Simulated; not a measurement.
# Na4O8Ga4, a composed functional: a self-consistent calculation at fixed positions

Program: an electronic-structure code (development build), plane waves with its own PAW datasets. The cell is a slab in vacuum. It was generated, and needn't be a real material.

## Input

Lengths are in Å, energies in eV and positions fractional. Keys for the starting density, mixing and convergence are left out.

```yaml
crystal:
  lattice:
    - [5.34213, 0.0, 0.0]
    - [-0.077278, 7.340062, 0.0]
    - [0.0, 0.0, 21.04218376]
  atoms:
    - { symbol: Na, position: [0.032384, 0.096719, 0.59604953] }
    - { symbol: Na, position: [0.521004, 0.854369, 0.54417962] }
    - { symbol: Na, position: [0.54201, 0.623904, 0.42773103] }
    - { symbol: Na, position: [0.016751, 0.358707, 0.44249768] }
    - { symbol: O, position: [0.082268, 0.824119, 0.5453551] }
    - { symbol: O, position: [0.582227, 0.126783, 0.58998863] }
    - { symbol: O, position: [0.571939, 0.304764, 0.46977611] }
    - { symbol: O, position: [0.069929, 0.657057, 0.40395047] }
    - { symbol: O, position: [0.163997, 0.10765, 0.42751738] }
    - { symbol: O, position: [0.647991, 0.929453, 0.43489514] }
    - { symbol: O, position: [0.676544, 0.574785, 0.57130237] }
    - { symbol: O, position: [0.185031, 0.418932, 0.56007965] }
    - { symbol: Ga, position: [0.995122, 0.856153, 0.45576876] }
    - { symbol: Ga, position: [0.489512, 0.132416, 0.4196305] }
    - { symbol: Ga, position: [0.545439, 0.354549, 0.55414663] }
    - { symbol: Ga, position: [0.017253, 0.616923, 0.57378519] }
kpoints:
  mp_grid: { grid: [4, 3, 1], shift: [0.5, 0.0, 0.0] }
magnetization:
  spin_polarized: false
scf:
  occupations: { method: fermi_dirac }
  lower_state_search: "off"
hamiltonian:
  pseudopotentials: { kind: paw }
  xc: { exchange: slater, correlation: lyp }
efield:
  axis: 3
  dipole_correction: true
  amplitude: 0.087
basis:
  ecutwfc: 420
```

## Result

- Free energy: -24901.6881 eV per cell, -1556.3555 eV per atom (its zero depends on the PAW datasets)
- Energy extrapolated to zero smearing: -24901.6851 eV per cell
- Valence electrons: 136
- k-points at the start of the run: 6
- Spin: not polarised

Electrons near each atom are the smooth valence density's integral over a sphere (radii in Å: Na 1.40, O 0.95, Ga 1.40). The spheres may overlap, only waves up to 11 Å⁻¹ are summed, and the values aren't ionic charges.

| Atom | Electrons |
|---|---|
| Na 1 | 8.26 |
| Na 2 | 8.48 |
| Na 3 | 8.28 |
| Na 4 | 8.53 |
| O 5 | 5.75 |
| O 6 | 5.53 |
| O 7 | 5.76 |
| O 8 | 5.48 |
| O 9 | 5.64 |
| O 10 | 5.66 |
| O 11 | 5.68 |
| O 12 | 5.64 |
| Ga 13 | 12.51 |
| Ga 14 | 13.72 |
| Ga 15 | 13.29 |
| Ga 16 | 13.69 |

Long-wave Fourier components of the smooth valence density, as its integral over the cell times exp(-iG·r), in electrons:

| h k l | d, Å | Re | Im |
|---|---|---|---|
| 0 0 1 | 21.042 | -123 | 0.83 |
| 0 0 2 | 10.521 | 87.4 | -1.26 |
| 0 1 0 | 7.340 | 1.11 | -0.62 |
| 0 0 3 | 7.014 | -39.6 | 1.06 |
| 0 1 1 | 6.931 | 0.61 | -5.53 |
| 0 1 -1 | 6.931 | -1.69 | 5.58 |
| 0 1 2 | 6.020 | -1.85 | 12.2 |
| 0 1 -2 | 6.020 | 0.21 | -9.23 |
| 1 0 0 | 5.342 | -0.20 | 1.84 |
| 0 0 4 | 5.261 | -8.02 | -0.30 |
| 1 0 1 | 5.178 | -1.15 | 0.69 |
| 1 0 -1 | 5.178 | 2.67 | -4.64 |
| 0 1 3 | 5.071 | 1.23 | -18.2 |
| 0 1 -3 | 5.071 | 2.98 | 11.7 |

This state isn't known to be the ground state.
